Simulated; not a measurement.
# TbMg, a composed functional: a self-consistent calculation at fixed positions

Program: an electronic-structure code (development build), plane waves with its own PAW datasets. The cell matches entry 1522842 of the Crystallography Open Database, at 1.026 times its volume per atom.

## Input

Lengths are in Å, energies in eV and positions fractional. Keys for the starting density, mixing and convergence are left out.

```yaml
crystal:
  lattice:
    - [3.81028516, 0.0, 0.0]
    - [0.0, 3.81028516, 0.0]
    - [0.0, 0.0, 3.81028516]
  atoms:
    - { symbol: Tb, position: [0.5, 0.5, 0.5] }
    - { symbol: Mg, position: [0.0, 0.0, 0.0] }
kpoints:
  mp_grid: { grid: [5, 5, 5], shift: [0.5, 0.5, 0.5] }
magnetization:
  spin_polarized: false
scf:
  occupations: { method: fermi_dirac, width: 0.022 }
  lower_state_search: "off"
hamiltonian:
  pseudopotentials: { kind: paw }
  xc: { exchange: { rpbe: 0.79, b88: 0.21 }, correlation: pbe }
basis:
  ecutwfc: 420
```

## Result

- Free energy: -11880.0369 eV per cell, -5940.0184 eV per atom (its zero depends on the PAW datasets)
- Energy extrapolated to zero smearing: -11880.0112 eV per cell
- Valence electrons: 29
- k-points at the start of the run: 10
- Spin: not polarised

Electrons near each atom are the smooth valence density's integral over a sphere (radii in Å: Tb 1.40, Mg 1.40). The spheres may overlap, only waves up to 11 Å⁻¹ are summed, and the values aren't ionic charges.

| Atom | Electrons |
|---|---|
| Tb 1 | 16.85 |
| Mg 2 | 8.96 |

Long-wave Fourier components of the smooth valence density, as its integral over the cell times exp(-iG·r), in electrons:

| h k l | d, Å | Re | Im |
|---|---|---|---|
| 0 0 1 | 3.810 | -5.72 | 0.00 |
| 0 1 0 | 3.810 | -5.72 | 0.00 |
| 1 0 0 | 3.810 | -5.72 | 0.00 |
| 0 1 1 | 2.694 | 17.4 | 0.00 |
| 0 1 -1 | 2.694 | 17.4 | 0.00 |
| 1 0 1 | 2.694 | 17.4 | 0.00 |
| 1 0 -1 | 2.694 | 17.4 | 0.00 |
| 1 1 0 | 2.694 | 17.4 | 0.00 |
| 1 -1 0 | 2.694 | 17.4 | 0.00 |
| 1 1 1 | 2.200 | -2.79 | 0.00 |
| 1 1 -1 | 2.200 | -2.79 | 0.00 |
| 1 -1 1 | 2.200 | -2.79 | 0.00 |
| 1 -1 -1 | 2.200 | -2.79 | 0.00 |
| 0 0 2 | 1.905 | 12.9 | 0.00 |

A later search on this cell and these settings reached a state 36 meV per atom lower, so the state above isn't the ground state.
